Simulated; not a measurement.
# F6FeNb, PBEsol: a self-consistent calculation at fixed positions

Program: an electronic-structure code (development build), plane waves with its own PAW datasets. The cell is strained, with displaced atoms. It was generated, and needn't be a real material.

## Input

Lengths are in Å, energies in eV and positions fractional. Keys for the starting density, mixing and convergence are left out.

```yaml
crystal:
  lattice:
    - [2.725964, 4.7771, 0.059429]
    - [-2.743064, 4.786973, 0.031866]
    - [0.029794, -3.14195, 4.692292]
  atoms:
    - { symbol: F, position: [0.350435, 0.171724, 0.261538] }
    - { symbol: F, position: [0.719195, 0.352512, 0.251569] }
    - { symbol: F, position: [0.169727, 0.728038, 0.242145] }
    - { symbol: F, position: [0.644835, 0.824778, 0.726474] }
    - { symbol: F, position: [0.264181, 0.639069, 0.754838] }
    - { symbol: F, position: [0.830339, 0.263793, 0.727558] }
    - { symbol: Fe, position: [0.978795, 0.999432, 0.972403], spin: 4, spin_axis: [1.0, 0.0, 0.0] }
    - { symbol: Nb, position: [0.493728, 0.510113, 0.500856], spin: 1, spin_axis: [-0.5, 0.86602, 0.0] }
kpoints:
  mp_grid: { grid: [4, 4, 4], shift: [0.0, 0.5, 0.5] }
magnetization:
  noncollinear: true
  spin_orbit: false
scf:
  occupations: { method: gaussian, width: 0.1631 }
hamiltonian:
  pseudopotentials: { kind: paw }
  xc: pbesol
basis:
  ecutwfc: 420
```

## Result

- Free energy: -13750.4337 eV per cell, -1718.8042 eV per atom (its zero depends on the PAW datasets)
- Energy extrapolated to zero smearing: -13750.3897 eV per cell
- Valence electrons: 71
- k-points at the start of the run: 32
- Spin: spinor wavefunctions
- Total spin moment of the cell: about (3.0, 0.0, 0.0) μB

Electrons near each atom are the smooth valence density's integral over a sphere (radii in Å: F 0.96, Fe 1.40, Nb 1.40). The spheres may overlap, only waves up to 11 Å⁻¹ are summed, and the values aren't ionic charges. The spin moments are the program's own, under a smooth weight round each atom that overlaps its neighbours', so an atom can show some of a neighbour's spin and they needn't add up to the total.

| Atom | Electrons | Spin moment (x, y, z), μB |
|---|---|---|
| F 1 | 6.70 | 0.03, 0.00, 0.00 |
| F 2 | 6.74 | 0.04, 0.00, 0.00 |
| F 3 | 6.72 | 0.04, 0.00, 0.00 |
| F 4 | 6.74 | 0.07, 0.00, 0.00 |
| F 5 | 6.72 | 0.09, 0.00, 0.00 |
| F 6 | 6.73 | 0.07, 0.00, 0.00 |
| Fe 7 | 15.15 | 3.30, -0.03, 0.00 |
| Nb 8 | 12.06 | -0.48, 0.00, 0.00 |

Long-wave Fourier components of the smooth valence density, as its integral over the cell times exp(-iG·r), in electrons:

| h k l | d, Å | Re | Im |
|---|---|---|---|
| 0 0 1 | 4.722 | 2.09 | 2.21 |
| 1 0 0 | 4.520 | 0.81 | 1.16 |
| 0 1 0 | 4.509 | 0.80 | 0.42 |
| 1 1 -1 | 4.504 | 2.21 | 0.85 |
| 1 1 0 | 3.999 | 29.5 | 2.33 |
| 0 1 -1 | 3.946 | 28.4 | -1.59 |
| 1 0 -1 | 3.906 | 29.7 | -2.27 |
| 1 0 1 | 2.862 | 10.1 | 2.59 |
| 0 1 1 | 2.841 | 9.31 | 2.24 |
| 1 1 -2 | 2.820 | 10.6 | -2.67 |
| 1 2 -1 | 2.758 | 3.61 | -0.06 |
| 2 1 -1 | 2.749 | 3.47 | -0.59 |
| 1 -1 0 | 2.734 | 4.43 | 2.09 |
| 1 1 1 | 2.458 | 7.31 | 3.76 |

This state isn't known to be the ground state.
